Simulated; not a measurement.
# Te8As6, PBE: a self-consistent calculation at fixed positions

Program: an electronic-structure code (development build), plane waves with its own PAW datasets. The cell is a known structure type with other elements put in, then strained and with its atoms displaced. It was generated, and needn't be a real material.

## Input

Lengths are in Å, energies in eV and positions fractional. Keys for the starting density, mixing and convergence are left out.

```yaml
crystal:
  lattice:
    - [-4.906937, 4.806319, 4.646035]
    - [5.041409, -4.784283, 4.758472]
    - [4.556038, 4.433384, -4.624]
  atoms:
    - { symbol: Te, position: [0.165353, 0.165544, 0.167752] }
    - { symbol: Te, position: [0.83369, 0.49301, 0.999761] }
    - { symbol: Te, position: [0.504982, 0.008961, 0.342495] }
    - { symbol: Te, position: [0.001653, 0.838234, 0.51222] }
    - { symbol: Te, position: [0.318396, 0.487143, 0.994723] }
    - { symbol: Te, position: [0.669677, 0.667347, 0.665725] }
    - { symbol: Te, position: [0.984556, 0.32716, 0.49206] }
    - { symbol: Te, position: [0.501656, 0.003984, 0.823315] }
    - { symbol: As, position: [0.24755, 0.618246, 0.380212] }
    - { symbol: As, position: [0.366675, 0.241025, 0.606627] }
    - { symbol: As, position: [0.748169, 0.871072, 0.124696] }
    - { symbol: As, position: [0.121196, 0.730119, 0.866774] }
    - { symbol: As, position: [0.615103, 0.370366, 0.24855] }
    - { symbol: As, position: [0.870728, 0.110815, 0.733125] }
kpoints:
  mp_grid: { grid: [3, 3, 3], shift: [0.5, 0.0, 0.0] }
magnetization:
  spin_polarized: false
scf:
  occupations: { method: fermi_dirac }
  lower_state_search: "off"
hamiltonian:
  pseudopotentials: { kind: paw }
  xc: pbe
basis:
  ecutwfc: 420
```

## Result

- Free energy: -84970.9228 eV per cell, -6069.3516 eV per atom (its zero depends on the PAW datasets)
- Energy extrapolated to zero smearing: -84970.7487 eV per cell
- Valence electrons: 218
- k-points at the start of the run: 14
- Spin: not polarised

Electrons near each atom are the smooth valence density's integral over a sphere (radii in Å: Te 1.40, As 1.40). The spheres may overlap, only waves up to 11 Å⁻¹ are summed, and the values aren't ionic charges.

| Atom | Electrons |
|---|---|
| Te 1 | 13.89 |
| Te 2 | 13.88 |
| Te 3 | 13.88 |
| Te 4 | 13.87 |
| Te 5 | 13.88 |
| Te 6 | 13.88 |
| Te 7 | 13.88 |
| Te 8 | 13.87 |
| As 9 | 13.54 |
| As 10 | 13.56 |
| As 11 | 13.53 |
| As 12 | 13.54 |
| As 13 | 13.55 |
| As 14 | 13.57 |

Long-wave Fourier components of the smooth valence density, as its integral over the cell times exp(-iG·r), in electrons:

| h k l | d, Å | Re | Im |
|---|---|---|---|
| 1 -1 0 | 6.904 | -0.44 | 0.48 |
| 0 1 0 | 6.806 | 0.55 | -2.95 |
| 1 0 -1 | 6.614 | 1.72 | -2.36 |
| 1 0 0 | 6.604 | 1.40 | 0.75 |
| 0 1 -1 | 6.562 | 0.20 | -0.55 |
| 0 0 1 | 6.407 | -4.65 | 1.17 |
| 1 -1 -1 | 4.787 | 0.17 | 2.21 |
| 1 1 -1 | 4.701 | -1.30 | 1.03 |
| 1 -1 1 | 4.610 | 0.01 | -1.01 |
| 1 -2 0 | 4.009 | -6.43 | 12.1 |
| 2 -1 -1 | 3.939 | 12.3 | 10.6 |
| 0 2 -1 | 3.915 | 8.20 | 12.8 |
| 1 -2 1 | 3.906 | 10.6 | -11.2 |
| 2 -1 0 | 3.885 | 10.1 | 13.8 |

This state isn't known to be the ground state.
